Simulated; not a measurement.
# PbSbS4Li2, LC-ωPBE: a self-consistent calculation at fixed positions

Program: an electronic-structure code (development build), plane waves with its own PAW datasets. The cell is a crystal's, with a point defect. It was generated, and needn't be a real material.

## Input

Lengths are in Å, energies in eV and positions fractional. Keys for the starting density, mixing and convergence are left out.

```yaml
crystal:
  lattice:
    - [-3.319786, 3.362052, 3.95106]
    - [3.11396, -3.341258, 3.76059]
    - [3.275084, 3.296557, -3.933583]
  atoms:
    - { symbol: Pb, position: [0.992598, 0.994018, 0.987401] }
    - { symbol: Sb, position: [0.496383, 0.506509, 0.994134] }
    - { symbol: S, position: [0.460637, 0.468225, 0.61812] }
    - { symbol: S, position: [0.540268, 0.150042, 0.010442] }
    - { symbol: Li, position: [0.859957, 0.86772, 0.400844] }
    - { symbol: S, position: [0.146037, 0.539677, 0.00088] }
    - { symbol: Li, position: [0.756898, 0.248557, 0.496828] }
    - { symbol: S, position: [0.252543, 0.738608, 0.498561] }
kpoints:
  mp_grid: { grid: [2, 2, 3], shift: [0, 0, 0] }
magnetization:
  spin_polarized: false
scf:
  occupations: { method: fermi_dirac }
hamiltonian:
  pseudopotentials: { kind: paw }
  xc: lc_wpbe
basis:
  ecutwfc: 420
```

## Result

The hybrid ran on the mesh above. Its free energy and density were then corrected to a 4×4×4 mesh, by adding the change that a PBE run showed between the two meshes.

- Free energy: -22397.8707 eV per cell, -2799.7338 eV per atom (its zero depends on the PAW datasets)
- Valence electrons: 59
- k-points at the start of the run: 8
- Spin: not polarised

Electrons near each atom are the smooth valence density's integral over a sphere (radii in Å: Pb 1.40, Sb 1.40, S 1.32, Li 1.40). The spheres may overlap, only waves up to 11 Å⁻¹ are summed, and the values aren't ionic charges.

| Atom | Electrons |
|---|---|
| Pb 1 | 11.80 |
| Sb 2 | 13.83 |
| S 3 | 5.68 |
| S 4 | 5.52 |
| Li 5 | 3.07 |
| S 6 | 5.52 |
| Li 7 | 2.68 |
| S 8 | 5.19 |

Long-wave Fourier components of the smooth valence density, as its integral over the cell times exp(-iG·r), in electrons:

| h k l | d, Å | Re | Im |
|---|---|---|---|
| 1 0 -1 | 5.049 | -2.70 | 2.57 |
| 1 0 0 | 5.049 | -5.72 | -3.61 |
| 0 1 -1 | 5.025 | -2.14 | -0.84 |
| 0 1 0 | 4.790 | -5.91 | 1.41 |
| 1 -1 0 | 4.638 | 15.3 | 1.35 |
| 0 0 1 | 4.576 | 18.6 | 2.38 |
| 1 1 -1 | 3.852 | 8.76 | 0.73 |
| 1 -1 1 | 3.329 | 13.8 | 2.39 |
| 1 -1 -1 | 3.191 | 14.0 | -1.67 |
| 2 0 -1 | 3.027 | 20.8 | -8.15 |
| 1 1 -2 | 2.999 | 18.8 | 6.67 |
| 0 2 -1 | 2.903 | 19.5 | -8.50 |
| 1 1 0 | 2.897 | 20.0 | 7.73 |
| 2 -1 0 | 2.797 | -0.40 | 4.35 |

This state isn't known to be the ground state.
